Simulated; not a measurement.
# Cu2K2O4, r2SCAN: a self-consistent calculation at fixed positions

Program: an electronic-structure code (development build), plane waves with its own PAW datasets. The cell matches entry 1530993 of the Crystallography Open Database, at 1.047 times its volume per atom.

## Input

Lengths are in Å, energies in eV and positions fractional. Keys for the starting density, mixing and convergence are left out.

```yaml
crystal:
  lattice:
    - [4.442528, 0.0, 0.0]
    - [2.221264, -5.939787, 0.0]
    - [0.0, 0.0, -5.500611]
  atoms:
    - { symbol: Cu, position: [0.0059, 0.9882, 0.75] }
    - { symbol: Cu, position: [0.9941, 0.0118, 0.25] }
    - { symbol: K, position: [0.3005, 0.399, 0.75] }
    - { symbol: K, position: [0.6995, 0.601, 0.25] }
    - { symbol: O, position: [0.1049, 0.7902, 0.0] }
    - { symbol: O, position: [0.8951, 0.2098, 0.5] }
    - { symbol: O, position: [0.8951, 0.2098, 0.0] }
    - { symbol: O, position: [0.1049, 0.7902, 0.5] }
kpoints:
  mp_grid: { grid: [4, 3, 3], shift: [0.5, 0.5, 0.5] }
magnetization:
  spin_polarized: true
  magnetic_field: 26.38
scf:
  occupations: { method: fermi_dirac, width: 0.0203 }
hamiltonian:
  pseudopotentials: { kind: paw }
  xc: r2scan
basis:
  ecutwfc: 500
```

## Result

- Free energy: -18620.4264 eV per cell, -2327.5533 eV per atom (its zero depends on the PAW datasets)
- Energy extrapolated to zero smearing: -18620.4264 eV per cell
- Valence electrons: 80
- k-points at the start of the run: 12
- Spin: collinear, with every site's spin moment under 0.01 μB

Electrons near each atom are the smooth valence density's integral over a sphere (radii in Å: Cu 1.40, K 1.40, O 0.95). The spheres may overlap, only waves up to 11 Å⁻¹ are summed, and the values aren't ionic charges.

| Atom | Electrons |
|---|---|
| Cu 1 | 19.68 |
| Cu 2 | 19.68 |
| K 3 | 7.85 |
| K 4 | 7.85 |
| O 5 | 5.64 |
| O 6 | 5.64 |
| O 7 | 5.64 |
| O 8 | 5.64 |

Long-wave Fourier components of the smooth valence density, as its integral over the cell times exp(-iG·r), in electrons:

| h k l | d, Å | Re | Im |
|---|---|---|---|
| 0 1 0 | 5.940 | 28.4 | 0.00 |
| 1 0 0 | 4.161 | 44.9 | 0.00 |
| 1 1 0 | 4.161 | 44.9 | 0.00 |
| 0 1 1 | 4.036 | 5.09 | 0.00 |
| 0 1 -1 | 4.036 | -5.09 | 0.00 |
| 1 0 1 | 3.318 | 11.6 | 0.00 |
| 1 0 -1 | 3.318 | -11.6 | 0.00 |
| 1 1 1 | 3.318 | -11.6 | 0.00 |
| 1 1 -1 | 3.318 | 11.6 | 0.00 |
| 0 2 0 | 2.970 | 15.4 | 0.00 |
| 1 -1 0 | 2.956 | 29.4 | 0.00 |
| 1 2 0 | 2.956 | 29.4 | 0.00 |
| 0 0 2 | 2.750 | -19.8 | 0.00 |
| 0 2 1 | 2.613 | -12.4 | 0.00 |

This state isn't known to be the ground state.
